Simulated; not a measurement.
# Ag4Ca2, PBE: a self-consistent calculation at fixed positions

Program: an electronic-structure code (development build), plane waves with its own PAW datasets. The cell is a known structure type with other elements put in, at an estimated volume. It was generated, and needn't be a real material.

## Input

Lengths are in Å, energies in eV and positions fractional. Keys for the starting density, mixing and convergence are left out.

```yaml
crystal:
  lattice:
    - [0.0, 4.063164, 4.063164]
    - [4.063164, 0.0, 4.063164]
    - [4.063164, 4.063164, 0.0]
  atoms:
    - { symbol: Ag, position: [0.625, 0.625, 0.625] }
    - { symbol: Ag, position: [0.125, 0.625, 0.625] }
    - { symbol: Ag, position: [0.625, 0.625, 0.125] }
    - { symbol: Ag, position: [0.625, 0.125, 0.625] }
    - { symbol: Ca, position: [0.0, 0.0, 0.0] }
    - { symbol: Ca, position: [0.25, 0.25, 0.25] }
kpoints:
  mp_grid: { grid: [4, 4, 4], shift: [0.0, 0.0, 0.0] }
magnetization:
  spin_polarized: false
scf:
  occupations: { method: fermi_dirac, width: 0.1493 }
  lower_state_search: "off"
hamiltonian:
  pseudopotentials: { kind: paw }
  xc: pbe
basis:
  ecutwfc: 420
```

## Result

- Free energy: -33997.5270 eV per cell, -5666.2545 eV per atom (its zero depends on the PAW datasets)
- Energy extrapolated to zero smearing: -33997.3439 eV per cell
- Valence electrons: 96
- k-points at the start of the run: 8
- Spin: not polarised

Electrons near each atom are the smooth valence density's integral over a sphere (radii in Å: Ag 1.40, Ca 1.40). The spheres may overlap, only waves up to 11 Å⁻¹ are summed, and the values aren't ionic charges.

| Atom | Electrons |
|---|---|
| Ag 1 | 18.08 |
| Ag 2 | 18.08 |
| Ag 3 | 18.08 |
| Ag 4 | 18.08 |
| Ca 5 | 8.40 |
| Ca 6 | 8.40 |

Long-wave Fourier components of the smooth valence density, as the integral over the cell of the density times exp(-iG·r), in electrons:

| h k l | d, Å | Re | Im |
|---|---|---|---|
| 0 0 1 | 4.692 | -15.1 | 15.1 |
| 0 1 0 | 4.692 | -15.1 | 15.1 |
| 1 0 0 | 4.692 | -15.1 | 15.1 |
| 1 1 1 | 4.692 | -15.1 | -15.1 |
| 0 1 -1 | 2.873 | 10.7 | 0.00 |
| 1 0 -1 | 2.873 | 10.7 | 0.00 |
| 1 1 2 | 2.873 | 10.7 | 0.00 |
| 1 2 1 | 2.873 | 10.7 | 0.00 |
| 1 -1 0 | 2.873 | 10.7 | 0.00 |
| 2 1 1 | 2.873 | 10.7 | 0.00 |
| 0 1 2 | 2.450 | 19.6 | 19.6 |
| 0 2 1 | 2.450 | 19.6 | 19.6 |
| 1 0 2 | 2.450 | 19.6 | 19.6 |
| 1 2 2 | 2.450 | 19.6 | -19.6 |

This state isn't known to be the ground state.
